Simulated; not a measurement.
# Fe4Si2O8, PBE +U: a self-consistent calculation at fixed positions

Program: an electronic-structure code (development build), plane waves with its own PAW datasets. The cell is a known structure type with other elements put in, at an estimated volume. It was generated, and needn't be a real material.

## Input

Lengths are in Å, energies in eV and positions fractional. Keys for the starting density, mixing and convergence are left out.

```yaml
crystal:
  lattice:
    - [-3.378179, 3.378179, 3.11629]
    - [3.378179, -3.378179, 3.11629]
    - [3.378179, 3.378179, -3.11629]
  atoms:
    - { symbol: Fe, position: [0.375, 0.282, 0.407] }
    - { symbol: Fe, position: [0.718, 0.125, 0.093] }
    - { symbol: Fe, position: [0.875, 0.968, 0.593] }
    - { symbol: Fe, position: [0.032, 0.625, 0.907] }
    - { symbol: Si, position: [0.5, 0.5, 0.0] }
    - { symbol: Si, position: [0.25, 0.75, 0.5] }
    - { symbol: O, position: [0.6266, 0.4455, 0.7969] }
    - { symbol: O, position: [0.5545, 0.3514, 0.1811] }
    - { symbol: O, position: [0.6486, 0.8297, 0.2031] }
    - { symbol: O, position: [0.1703, 0.3734, 0.8189] }
    - { symbol: O, position: [0.1234, 0.4203, 0.3189] }
    - { symbol: O, position: [0.1955, 0.8766, 0.2969] }
    - { symbol: O, position: [0.1014, 0.8045, 0.6811] }
    - { symbol: O, position: [0.5797, 0.8986, 0.7031] }
kpoints:
  mp_grid: { grid: [4, 4, 4], shift: [0.0, 0.0, 0.0] }
magnetization:
  spin_polarized: false
scf:
  occupations: { method: fermi_dirac }
  lower_state_search: "off"
hamiltonian:
  pseudopotentials: { kind: paw }
  xc: pbe
  hubbard: { projectors: atomic, sites: [{ species: Fe, l: d, u_eff: 6.71 }] }
basis:
  ecutwfc: 420
```

## Result

- Free energy: -23711.5019 eV per cell, -1693.6787 eV per atom (its zero depends on the PAW datasets)
- Energy extrapolated to zero smearing: -23711.5017 eV per cell
- Valence electrons: 120
- k-points at the start of the run: 13
- Spin: not polarised

Electrons near each atom are the smooth valence density's integral over a sphere (radii in Å: Fe 1.40, Si 1.40, O 0.95). The spheres may overlap, only waves up to 11 Å⁻¹ are summed, and the values aren't ionic charges.

| Atom | Electrons |
|---|---|
| Fe 1 | 16.24 |
| Fe 2 | 16.24 |
| Fe 3 | 16.24 |
| Fe 4 | 16.24 |
| Si 5 | 8.76 |
| Si 6 | 8.76 |
| O 7 | 5.97 |
| O 8 | 5.97 |
| O 9 | 5.97 |
| O 10 | 5.97 |
| O 11 | 5.97 |
| O 12 | 5.97 |
| O 13 | 5.97 |
| O 14 | 5.97 |

Eigenvalues of the Hubbard occupation matrices (for one spin):

- Fe 1 3d: 0.20 0.22 0.98 0.99 0.99
- Fe 2 3d: 0.20 0.22 0.98 0.99 0.99
- Fe 3 3d: 0.20 0.22 0.98 0.99 0.99
- Fe 4 3d: 0.20 0.22 0.98 0.99 0.99

Long-wave Fourier components of the smooth valence density, as the integral over the cell of the density times exp(-iG·r), in electrons:

| h k l | d, Å | Re | Im |
|---|---|---|---|
| 0 1 0 | 4.581 | 4.24 | -4.24 |
| 0 1 -1 | 4.581 | 4.24 | 4.24 |
| 1 0 0 | 4.581 | 4.24 | 4.24 |
| 1 0 -1 | 4.581 | 4.24 | -4.24 |
| 1 -1 1 | 3.378 | -26.3 | 0.00 |
| 1 -1 -1 | 3.378 | -26.3 | 0.00 |
| 0 1 1 | 2.719 | -27.2 | -1.04 |
| 0 1 -2 | 2.719 | -1.04 | 27.2 |
| 1 0 1 | 2.719 | -1.04 | 27.2 |
| 1 0 -2 | 2.719 | -27.2 | -1.04 |
| 1 -2 0 | 2.719 | -1.04 | 27.2 |
| 1 -2 1 | 2.719 | -27.2 | -1.04 |
| 2 -1 0 | 2.719 | -27.2 | 1.04 |
| 2 -1 -1 | 2.719 | -1.04 | -27.2 |

A later search on this cell and these settings reached a state 108 meV per atom lower, so the state above isn't the ground state. Spin polarisation was switched off, and a magnetic state may lie much lower.
